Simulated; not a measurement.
# Fe4Ti2Sn2, r2SCAN: a self-consistent calculation at fixed positions

Program: an electronic-structure code (development build), plane waves with its own PAW datasets. The cell is a slab in vacuum. It was generated, and needn't be a real material.

## Input

Lengths are in Å, energies in eV and positions fractional. Keys for the starting density, mixing and convergence are left out.

```yaml
crystal:
  lattice:
    - [4.394013, 0.0, 0.0]
    - [2.103708, -3.763921, 0.0]
    - [0.0, 0.0, 23.13474549]
  atoms:
    - { symbol: Fe, position: [0.549134, 0.571731, 0.47805402] }
    - { symbol: Fe, position: [0.76517, 0.901346, 0.63258727] }
    - { symbol: Fe, position: [0.855485, 0.897059, 0.39628047] }
    - { symbol: Fe, position: [0.183092, 0.259932, 0.5564943] }
    - { symbol: Ti, position: [0.525068, 0.552666, 0.36741273] }
    - { symbol: Ti, position: [0.820838, 0.882129, 0.51662582] }
    - { symbol: Sn, position: [0.219795, 0.18649, 0.43831728] }
    - { symbol: Sn, position: [0.507191, 0.58271, 0.59024389] }
kpoints:
  mp_grid: { grid: [5, 5, 1], shift: [0.5, 0.0, 0.0] }
magnetization:
  spin_polarized: false
scf:
  occupations: { method: fermi_dirac, width: 0.0493 }
  lower_state_search: "off"
hamiltonian:
  pseudopotentials: { kind: paw }
  xc: r2scan
efield:
  axis: 3
  dipole_correction: true
  amplitude: 0.24
basis:
  ecutwfc: 500
```

## Result

- Free energy: -35022.3128 eV per cell, -4377.7891 eV per atom (its zero depends on the PAW datasets)
- Energy extrapolated to zero smearing: -35022.2764 eV per cell
- Valence electrons: 116
- k-points at the start of the run: 13
- Spin: not polarised

Electrons near each atom are the smooth valence density's integral over a sphere (radii in Å: Fe 1.40, Ti 1.40, Sn 1.40). The spheres may overlap, only waves up to 11 Å⁻¹ are summed, and the values aren't ionic charges.

| Atom | Electrons |
|---|---|
| Fe 1 | 15.94 |
| Fe 2 | 15.38 |
| Fe 3 | 15.71 |
| Fe 4 | 15.73 |
| Ti 5 | 10.73 |
| Ti 6 | 11.00 |
| Sn 7 | 12.50 |
| Sn 8 | 12.56 |

Long-wave Fourier components of the smooth valence density, as its integral over the cell times exp(-iG·r), in electrons:

| h k l | d, Å | Re | Im |
|---|---|---|---|
| 0 0 1 | 23.135 | -98.3 | 0.07 |
| 0 0 2 | 11.567 | 54.9 | -0.07 |
| 0 0 3 | 7.712 | -8.49 | -0.03 |
| 0 0 4 | 5.784 | -20.3 | -0.01 |
| 0 0 5 | 4.627 | 24.2 | 0.59 |
| 0 0 6 | 3.856 | -10.8 | -1.71 |
| 1 0 0 | 3.836 | -10.5 | 15.1 |
| 1 0 1 | 3.784 | 6.37 | -9.56 |
| 1 0 -1 | 3.784 | 10.8 | -9.74 |
| 0 1 0 | 3.764 | 2.01 | 12.3 |
| 1 1 0 | 3.754 | -4.00 | 4.12 |
| 0 1 1 | 3.715 | -0.29 | -4.85 |
| 0 1 -1 | 3.715 | -0.15 | -11.2 |
| 1 1 1 | 3.705 | 1.47 | -9.24 |

This state isn't known to be the ground state.
